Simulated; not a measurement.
# Ba2Lu2Sb2F2, PBE: a self-consistent calculation at fixed positions

Program: an electronic-structure code (development build), plane waves with its own PAW datasets. The cell is a known structure type with other elements put in, at an estimated volume. It was generated, and needn't be a real material.

## Input

Lengths are in Å, energies in eV and positions fractional. Keys for the starting density, mixing and convergence are left out.

```yaml
crystal:
  lattice:
    - [4.534542, 0.0, 0.0]
    - [0.0, 4.534542, 0.0]
    - [0.0, 0.0, 9.645012]
  atoms:
    - { symbol: Ba, position: [0.25, 0.25, 0.35865] }
    - { symbol: Ba, position: [0.75, 0.75, 0.64135] }
    - { symbol: Lu, position: [0.25, 0.75, 0.0] }
    - { symbol: Lu, position: [0.75, 0.25, 0.0] }
    - { symbol: Sb, position: [0.25, 0.25, 0.81486] }
    - { symbol: Sb, position: [0.75, 0.75, 0.18514] }
    - { symbol: F, position: [0.25, 0.75, 0.5] }
    - { symbol: F, position: [0.75, 0.25, 0.5] }
kpoints:
  mp_grid: { grid: [4, 4, 2], shift: [0.5, 0.5, 0.5] }
magnetization:
  spin_polarized: false
scf:
  occupations: { method: fermi_dirac }
  lower_state_search: "off"
hamiltonian:
  pseudopotentials: { kind: paw }
  xc: pbe
basis:
  ecutwfc: 420
```

## Result

- Free energy: -55959.0926 eV per cell, -6994.8866 eV per atom (its zero depends on the PAW datasets)
- Energy extrapolated to zero smearing: -55959.0188 eV per cell
- Valence electrons: 114
- k-points at the start of the run: 3
- Spin: not polarised

Electrons near each atom are the smooth valence density's integral over a sphere (radii in Å: Ba 1.40, Lu 1.40, Sb 1.40, F 0.96). The spheres may overlap, only waves up to 11 Å⁻¹ are summed, and the values aren't ionic charges.

| Atom | Electrons |
|---|---|
| Ba 1 | 7.38 |
| Ba 2 | 7.38 |
| Lu 3 | 23.07 |
| Lu 4 | 23.07 |
| Sb 5 | 13.40 |
| Sb 6 | 13.40 |
| F 7 | 6.70 |
| F 8 | 6.70 |

Long-wave Fourier components of the smooth valence density, as its integral over the cell times exp(-iG·r), in electrons:

| h k l | d, Å | Re | Im |
|---|---|---|---|
| 0 0 1 | 9.645 | 34.1 | 0.00 |
| 0 0 2 | 4.822 | 36.0 | 0.00 |
| 0 1 1 | 4.104 | 12.0 | 0.00 |
| 0 1 -1 | 4.104 | -12.0 | 0.00 |
| 1 0 1 | 4.104 | 12.0 | 0.00 |
| 1 0 -1 | 4.104 | -12.0 | 0.00 |
| 0 1 2 | 3.304 | 22.0 | 0.00 |
| 0 1 -2 | 3.304 | -22.0 | 0.00 |
| 1 0 2 | 3.304 | 22.0 | 0.00 |
| 1 0 -2 | 3.304 | -22.0 | 0.00 |
| 0 0 3 | 3.215 | 13.4 | 0.00 |
| 1 1 0 | 3.206 | 20.4 | 0.00 |
| 1 -1 0 | 3.206 | -20.4 | 0.00 |
| 1 1 1 | 3.043 | 20.7 | 0.00 |

This state isn't known to be the ground state.
